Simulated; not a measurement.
# Ir4Y2Si4, HSE06: a self-consistent calculation at fixed positions

Program: an electronic-structure code (development build), plane waves with its own PAW datasets. The cell matches entry 1518050 of the Crystallography Open Database, at 1.020 times its volume per atom.

## Input

Lengths are in Å, energies in eV and positions fractional. Keys for the starting density, mixing and convergence are left out.

```yaml
crystal:
  lattice:
    - [4.09865, 0.0, 0.0]
    - [0.0, 4.09865, 0.0]
    - [0.0, 0.0, 9.783614]
  atoms:
    - { symbol: Ir, position: [0.75, 0.25, 0.0] }
    - { symbol: Ir, position: [0.25, 0.75, 0.0] }
    - { symbol: Ir, position: [0.25, 0.25, 0.626] }
    - { symbol: Ir, position: [0.75, 0.75, 0.374] }
    - { symbol: "Y", position: [0.25, 0.25, 0.252] }
    - { symbol: "Y", position: [0.75, 0.75, 0.748] }
    - { symbol: Si, position: [0.75, 0.25, 0.5] }
    - { symbol: Si, position: [0.25, 0.75, 0.5] }
    - { symbol: Si, position: [0.25, 0.25, 0.867] }
    - { symbol: Si, position: [0.75, 0.75, 0.133] }
kpoints:
  mp_grid: { grid: [3, 3, 1], shift: [0, 0, 0] }
magnetization:
  spin_polarized: false
scf:
  occupations: { method: fermi_dirac, width: 0.0235 }
hamiltonian:
  pseudopotentials: { kind: paw }
  xc: hse06
basis:
  ecutwfc: 420
```

## Result

The hybrid ran on the mesh above. Its free energy and density were then corrected to a 5×5×2 mesh, by adding the change that a PBE run showed between the two meshes.

- Free energy: -58007.1459 eV per cell, -5800.7146 eV per atom (its zero depends on the PAW datasets)
- Valence electrons: 106
- k-points at the start of the run: 3
- Spin: not polarised

Electrons near each atom are the smooth valence density's integral over a sphere (radii in Å: Ir 1.40, Y 1.40, Si 1.40). The spheres may overlap, only waves up to 11 Å⁻¹ are summed, and the values aren't ionic charges.

| Atom | Electrons |
|---|---|
| Ir 1 | 16.27 |
| Ir 2 | 16.27 |
| Ir 3 | 16.51 |
| Ir 4 | 16.51 |
| Y 5 | 8.83 |
| Y 6 | 8.83 |
| Si 7 | 3.97 |
| Si 8 | 3.97 |
| Si 9 | 4.08 |
| Si 10 | 4.08 |

Long-wave Fourier components of the smooth valence density, as its integral over the cell times exp(-iG·r), in electrons:

| h k l | d, Å | Re | Im |
|---|---|---|---|
| 0 0 1 | 9.784 | 6.96 | 0.00 |
| 0 0 2 | 4.892 | 15.7 | 0.00 |
| 0 1 1 | 3.780 | 6.74 | 0.00 |
| 0 1 -1 | 3.780 | -6.74 | 0.00 |
| 1 0 1 | 3.780 | 6.74 | 0.00 |
| 1 0 -1 | 3.780 | -6.74 | 0.00 |
| 0 0 3 | 3.261 | 32.9 | 0.00 |
| 0 1 2 | 3.142 | -18.3 | 0.00 |
| 0 1 -2 | 3.142 | 18.3 | 0.00 |
| 1 0 2 | 3.142 | -18.3 | 0.00 |
| 1 0 -2 | 3.142 | 18.3 | 0.00 |
| 1 1 0 | 2.898 | -9.98 | 0.00 |
| 1 -1 0 | 2.898 | 9.98 | 0.00 |
| 1 1 1 | 2.779 | 28.6 | 0.00 |

This state isn't known to be the ground state.
